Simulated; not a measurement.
# YbP2O8, a composed functional: a self-consistent calculation at fixed positions

Program: an electronic-structure code (development build), plane waves with its own PAW datasets. The cell is a crystal's, with a point defect. It was generated, and needn't be a real material.

## Input

Lengths are in Å, energies in eV and positions fractional. Keys for the starting density, mixing and convergence are left out.

```yaml
crystal:
  lattice:
    - [-3.270939, 3.750904, 3.021268]
    - [3.485385, -3.628799, 3.126698]
    - [3.202757, 3.560617, -2.881855]
  atoms:
    - { symbol: Yb, position: [0.857689, 0.120469, 0.741369] }
    - { symbol: P, position: [0.646758, 0.392089, 0.259007] }
    - { symbol: P, position: [0.385251, 0.636454, 0.764002] }
    - { symbol: O, position: [0.282081, 0.206509, 0.089037] }
    - { symbol: O, position: [0.211288, 0.636965, 0.938232] }
    - { symbol: O, position: [0.652813, 0.187448, 0.423667] }
    - { symbol: O, position: [0.236265, 0.296289, 0.593168] }
    - { symbol: O, position: [0.70924, 0.791615, 0.922589] }
    - { symbol: O, position: [0.77785, 0.724641, 0.434757] }
    - { symbol: O, position: [0.346546, 0.777522, 0.573413] }
    - { symbol: O, position: [0.78789, 0.374673, 0.086189] }
kpoints:
  mp_grid: { grid: [4, 4, 4], shift: [0.5, 0.0, 0.0] }
magnetization:
  spin_polarized: false
scf:
  occupations: { method: gaussian, width: 0.0536 }
  lower_state_search: standard
hamiltonian:
  pseudopotentials: { kind: paw }
  xc: { exchange: r2scan, correlation: pbe }
basis:
  ecutwfc: 500
```

## Result

- Free energy: -19868.0922 eV per cell, -1806.1902 eV per atom (its zero depends on the PAW datasets)
- Energy extrapolated to zero smearing: -19868.0793 eV per cell
- Valence electrons: 82
- k-points at the start of the run: 32
- Spin: not polarised

Electrons near each atom are the smooth valence density's integral over a sphere (radii in Å: Yb 1.40, P 1.39, O 0.95). The spheres may overlap, only waves up to 11 Å⁻¹ are summed, and the values aren't ionic charges.

| Atom | Electrons |
|---|---|
| Yb 1 | 21.89 |
| P 2 | 8.53 |
| P 3 | 9.02 |
| O 4 | 5.52 |
| O 5 | 5.78 |
| O 6 | 5.62 |
| O 7 | 5.69 |
| O 8 | 5.76 |
| O 9 | 5.79 |
| O 10 | 5.72 |
| O 11 | 6.07 |

Long-wave Fourier components of the smooth valence density, as its integral over the cell times exp(-iG·r), in electrons:

| h k l | d, Å | Re | Im |
|---|---|---|---|
| 1 -1 0 | 4.982 | -1.79 | 21.1 |
| 0 0 1 | 4.875 | -1.06 | 19.5 |
| 1 0 0 | 4.793 | 3.86 | 15.8 |
| 0 1 0 | 4.687 | 6.38 | -12.2 |
| 0 1 -1 | 4.607 | -6.72 | -13.2 |
| 1 0 -1 | 4.362 | 6.38 | -12.8 |
| 1 -1 1 | 3.653 | -29.6 | -1.79 |
| 1 -1 -1 | 3.337 | 28.0 | -1.25 |
| 1 1 -1 | 3.066 | 2.01 | -17.5 |
| 1 0 1 | 2.903 | -0.52 | 8.30 |
| 2 -1 0 | 2.861 | -3.58 | 7.61 |
| 1 -2 1 | 2.860 | 2.97 | -11.5 |
| 0 1 1 | 2.794 | -2.02 | 11.5 |
| 1 -2 0 | 2.794 | -0.11 | 10.6 |

This state isn't known to be the ground state.
